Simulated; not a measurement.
# I5PdRb2, PBE +U: a self-consistent calculation at fixed positions

Program: an electronic-structure code (development build), plane waves with its own PAW datasets. The cell is a crystal's, with a point defect. It was generated, and needn't be a real material.

## Input

Lengths are in Å, energies in eV and positions fractional. Keys for the starting density, mixing and convergence are left out.

```yaml
crystal:
  lattice:
    - [0.0317, 5.333097, 5.722533]
    - [5.605507, -0.022323, 5.776556]
    - [5.574257, 5.355871, 0.008926]
  atoms:
    - { symbol: I, position: [0.71277, 0.274511, 0.27293] }
    - { symbol: I, position: [0.211566, 0.79374, 0.249768] }
    - { symbol: I, position: [0.239836, 0.758857, 0.775588] }
    - { symbol: I, position: [0.76657, 0.278823, 0.743507] }
    - { symbol: I, position: [0.246985, 0.264294, 0.753668] }
    - { symbol: Pd, position: [0.998353, 0.008929, 0.995], spin: 1.0 }
    - { symbol: Rb, position: [0.262178, 0.278509, 0.196612] }
    - { symbol: Rb, position: [0.741116, 0.738941, 0.796964] }
kpoints:
  mp_grid: { grid: [3, 3, 3], shift: [0.0, 0.0, 0.5] }
magnetization:
  spin_polarized: true
scf:
  occupations: { method: cold, width: 0.0895 }
hamiltonian:
  pseudopotentials: { kind: paw }
  xc: pbe
  hubbard:
    projectors: all-electron-ortho-atomic
    sites: [{ species: Pd, l: d, u_eff: 2.7 }]
basis:
  ecutwfc: 420
```

## Result

- Free energy: -51077.1033 eV per cell, -6384.6379 eV per atom (its zero depends on the PAW datasets)
- Energy extrapolated to zero smearing: -51077.1018 eV per cell
- Valence electrons: 121
- k-points at the start of the run: 14
- Spin: collinear
- Total spin moment of the cell: about 0.6 μB

Electrons near each atom are the smooth valence density's integral over a sphere (radii in Å: I 1.40, Pd 1.40, Rb 1.40). The spheres may overlap, only waves up to 11 Å⁻¹ are summed, and the values aren't ionic charges. The spin moments are the program's own, from other spheres that don't overlap.

| Atom | Electrons | Spin moment, μB |
|---|---|---|
| I 1 | 15.03 | 0.07 |
| I 2 | 15.12 | 0.04 |
| I 3 | 15.09 | 0.03 |
| I 4 | 15.10 | 0.03 |
| I 5 | 15.04 | 0.15 |
| Pd 6 | 17.31 | 0.10 |
| Rb 7 | 7.44 | 0.00 |
| Rb 8 | 7.43 | 0.00 |

Eigenvalues of the Hubbard occupation matrices (spin up; spin down):

- Pd 6 4d: 0.73 0.96 0.99 0.99 1.00; 0.73 0.87 0.99 0.99 1.00

Long-wave Fourier components of the smooth valence density, as its integral over the cell times exp(-iG·r), in electrons:

| h k l | d, Å | Re | Im |
|---|---|---|---|
| 0 1 0 | 6.450 | 12.9 | -16.0 |
| 1 1 1 | 6.416 | 17.5 | -15.7 |
| 0 0 1 | 6.405 | 20.7 | 15.5 |
| 1 0 0 | 6.370 | 18.1 | -14.8 |
| 1 1 0 | 5.745 | 45.2 | -2.07 |
| 0 1 1 | 5.574 | 16.7 | -0.12 |
| 1 0 1 | 5.356 | 16.9 | -2.17 |
| 1 2 1 | 4.023 | 11.5 | -3.38 |
| 1 0 -1 | 3.978 | 12.3 | -7.36 |
| 0 1 -1 | 3.933 | 11.9 | 6.09 |
| 2 1 1 | 3.901 | 13.0 | 2.92 |
| 1 1 2 | 3.862 | -12.2 | 7.65 |
| 1 -1 0 | 3.861 | -9.65 | -10.3 |
| 1 2 0 | 3.450 | 15.6 | 10.3 |

This state isn't known to be the ground state.
